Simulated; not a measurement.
# BiCl3, r2SCAN: a self-consistent calculation at fixed positions

Program: an electronic-structure code (development build), plane waves with its own PAW datasets. The system is an isolated atom, molecule or cluster in a periodic box.

## Input

Lengths are in Å, energies in eV and positions fractional. Keys for the starting density, mixing and convergence are left out.

```yaml
crystal:
  lattice:
    - [10.448206, 0.0, 0.0]
    - [0.0, 10.723748, 0.0]
    - [0.0, 0.0, 10.510895]
  atoms:
    - { symbol: Bi, position: [0.499337952, 0.500188532, 0.54668566] }
    - { symbol: Cl, position: [0.635589444, 0.644952808, 0.459690159] }
    - { symbol: Cl, position: [0.364410556, 0.355047192, 0.637762842] }
    - { symbol: Cl, position: [0.373396933, 0.505330005, 0.362237158] }
kpoints:
  mp_grid: { grid: [1, 1, 1], shift: [0.0, 0.0, 0.0] }
magnetization:
  spin_polarized: false
scf:
  occupations: { method: cold, width: 0.0696 }
  lower_state_search: "off"
hamiltonian:
  pseudopotentials: { kind: paw }
  xc: r2scan
basis:
  ecutwfc: 500
```

## Result

- Free energy: -15663.0354 eV per cell, -3915.7589 eV per atom (its zero depends on the PAW datasets)
- Energy extrapolated to zero smearing: -15663.0354 eV per cell
- Valence electrons: 36
- k-points at the start of the run: 1
- Spin: not polarised

Electrons near each atom are the smooth valence density's integral over a sphere (radii in Å: Bi 1.40, Cl 1.28). The spheres may overlap, only waves up to 11 Å⁻¹ are summed, and the values aren't ionic charges.

| Atom | Electrons |
|---|---|
| Bi 1 | 12.93 |
| Cl 2 | 6.31 |
| Cl 3 | 6.31 |
| Cl 4 | 6.25 |

Long-wave Fourier components of the smooth valence density, as its integral over the cell times exp(-iG·r), in electrons:

| h k l | d, Å | Re | Im |
|---|---|---|---|
| 0 1 0 | 10.724 | -28.7 | 0.24 |
| 0 0 1 | 10.511 | -28.4 | 2.25 |
| 1 0 0 | 10.448 | -27.2 | -4.88 |
| 0 1 1 | 7.506 | 28.2 | -2.67 |
| 0 1 -1 | 7.506 | 17.4 | -0.91 |
| 1 1 0 | 7.484 | 14.9 | 4.43 |
| 1 -1 0 | 7.484 | 30.0 | 4.75 |
| 1 0 1 | 7.410 | 23.4 | -0.98 |
| 1 0 -1 | 7.410 | 20.5 | 3.92 |
| 1 1 1 | 6.096 | -15.4 | -1.23 |
| 1 1 -1 | 6.096 | -9.55 | -0.40 |
| 1 -1 1 | 6.096 | -20.3 | 0.46 |
| 1 -1 -1 | 6.096 | -27.9 | -6.60 |
| 0 2 0 | 5.362 | 14.5 | -0.40 |

This state isn't known to be the ground state.
